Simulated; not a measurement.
# Cr2S2C, a composed functional: a self-consistent calculation at fixed positions

Program: an electronic-structure code (development build), plane waves with its own PAW datasets. The cell is a known structure type with other elements put in, at an estimated volume. It was generated, and needn't be a real material.

## Input

Lengths are in Å, energies in eV and positions fractional. Keys for the starting density, mixing and convergence are left out.

```yaml
crystal:
  lattice:
    - [3.204449, 0.0, 0.0]
    - [-1.602224, 2.775137, 0.0]
    - [0.0, 0.0, 8.378226]
  atoms:
    - { symbol: Cr, position: [0.3333, 0.6667, 0.141], spin: 3.0 }
    - { symbol: Cr, position: [0.6667, 0.3333, 0.859], spin: -3.0 }
    - { symbol: S, position: [0.3333, 0.6667, 0.667] }
    - { symbol: S, position: [0.6667, 0.3333, 0.333] }
    - { symbol: C, position: [0.0, 0.0, 0.0] }
kpoints:
  mp_grid: { grid: [6, 6, 2], shift: [0, 0, 0] }
magnetization:
  spin_polarized: true
scf:
  occupations: { method: fermi_dirac }
hamiltonian:
  pseudopotentials: { kind: paw }
  xc: { preset: r2scan0, exx: 0.315 }
basis:
  ecutwfc: 500
```

## Result

- Free energy: -8824.3102 eV per cell, -1764.8620 eV per atom (its zero depends on the PAW datasets)
- Energy extrapolated to zero smearing: -8824.3085 eV per cell
- Valence electrons: 44
- k-points at the start of the run: 26
- Spin: collinear
- Total spin moment of the cell: about -4.1 μB

Electrons near each atom are the smooth valence density's integral over a sphere (radii in Å: Cr 1.40, S 1.32, C 1.06). The spheres may overlap, only waves up to 11 Å⁻¹ are summed, and the values aren't ionic charges. The spin moments are the program's own, from other spheres that don't overlap.

| Atom | Electrons | Spin moment, μB |
|---|---|---|
| Cr 1 | 13.45 | -2.79 |
| Cr 2 | 13.45 | -2.79 |
| S 3 | 5.24 | 0.53 |
| S 4 | 5.24 | 0.53 |
| C 5 | 3.74 | 0.80 |

Long-wave Fourier components of the smooth valence density, as its integral over the cell times exp(-iG·r), in electrons:

| h k l | d, Å | Re | Im |
|---|---|---|---|
| 0 0 1 | 8.378 | 14.9 | 0.00 |
| 0 0 2 | 4.189 | -5.34 | 0.00 |
| 0 0 3 | 2.793 | -9.11 | 0.00 |
| 0 1 0 | 2.775 | -8.95 | 0.00 |
| 1 0 0 | 2.775 | -8.95 | 0.00 |
| 1 -1 0 | 2.775 | -8.96 | 0.00 |
| 0 1 1 | 2.634 | 6.02 | 0.00 |
| 0 1 -1 | 2.634 | -10.8 | 0.00 |
| 1 0 1 | 2.634 | -10.8 | 0.00 |
| 1 0 -1 | 2.634 | 6.02 | 0.00 |
| 1 -1 1 | 2.634 | 6.01 | 0.00 |
| 1 -1 -1 | 2.634 | -10.8 | 0.00 |
| 0 1 2 | 2.313 | 18.9 | 0.00 |
| 0 1 -2 | 2.313 | -11.1 | 0.00 |

This state isn't known to be the ground state. A hybrid can settle in a wrong state on a partly filled d or f shell, so these values are doubtful.
